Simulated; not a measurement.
# In2Ti4N2, a composed functional: a self-consistent calculation at fixed positions

Program: an electronic-structure code (development build), plane waves with its own PAW datasets. The cell is a known structure type with other elements put in, then strained and with its atoms displaced. It was generated, and needn't be a real material.

## Input

Lengths are in Å, energies in eV and positions fractional. Keys for the starting density, mixing and convergence are left out.

```yaml
crystal:
  lattice:
    - [3.241663, 0.00175, 0.004057]
    - [1.615826, -9.26163, 0.02213]
    - [-0.005708, 0.009888, -4.551495]
  atoms:
    - { symbol: In, position: [0.037028, 0.918953, 0.731115] }
    - { symbol: In, position: [0.956484, 0.078883, 0.257284] }
    - { symbol: Ti, position: [0.196452, 0.571425, 0.766989] }
    - { symbol: Ti, position: [0.804273, 0.44543, 0.26529] }
    - { symbol: "N", position: [0.788354, 0.394351, 0.761244] }
    - { symbol: "N", position: [0.174525, 0.606717, 0.242715] }
    - { symbol: Ti, position: [0.37509, 0.247281, 0.755992] }
    - { symbol: Ti, position: [0.611657, 0.76622, 0.261259] }
kpoints:
  mp_grid: { grid: [4, 1, 3], shift: [0, 0, 0] }
magnetization:
  spin_polarized: false
scf:
  occupations: { method: cold, width: 0.2481 }
hamiltonian:
  pseudopotentials: { kind: paw }
  xc:
    exchange: pbe
    correlation: pbe
    exx: { coeff: 0.409, omega: 0.313 }
basis:
  ecutwfc: 420
```

## Result

The hybrid ran on the mesh above. Its free energy and density were then corrected to a 6×2×4 mesh, by adding the change that a PBE run showed between the two meshes.

- Free energy: -21976.2863 eV per cell, -2747.0358 eV per atom (its zero depends on the PAW datasets)
- Valence electrons: 84
- k-points at the start of the run: 7
- Spin: not polarised

Electrons near each atom are the smooth valence density's integral over a sphere (radii in Å: In 1.40, Ti 1.40, N 1.02). The spheres may overlap, only waves up to 11 Å⁻¹ are summed, and the values aren't ionic charges.

| Atom | Electrons |
|---|---|
| In 1 | 11.59 |
| In 2 | 11.56 |
| Ti 3 | 10.74 |
| Ti 4 | 10.80 |
| N 5 | 4.86 |
| N 6 | 4.88 |
| Ti 7 | 10.72 |
| Ti 8 | 10.67 |

Long-wave Fourier components of the smooth valence density, as its integral over the cell times exp(-iG·r), in electrons:

| h k l | d, Å | Re | Im |
|---|---|---|---|
| 0 1 0 | 9.262 | -5.65 | 1.22 |
| 0 2 0 | 4.631 | 7.33 | 0.32 |
| 0 0 1 | 4.551 | -1.38 | -0.09 |
| 0 1 -1 | 4.092 | -8.56 | -0.15 |
| 0 1 1 | 4.078 | 4.86 | -1.17 |
| 0 2 -1 | 3.253 | 7.75 | -0.18 |
| 0 2 1 | 3.239 | -8.54 | -3.13 |
| 1 0 0 | 3.194 | 11.9 | 0.12 |
| 1 1 0 | 3.192 | 7.66 | 0.64 |
| 0 3 0 | 3.087 | -4.07 | 1.24 |
| 1 -1 0 | 2.872 | 4.59 | -0.25 |
| 1 2 0 | 2.869 | 8.41 | 0.02 |
| 1 1 -1 | 2.618 | 18.2 | 0.32 |
| 1 0 -1 | 2.616 | -18.9 | -1.17 |

This state isn't known to be the ground state.
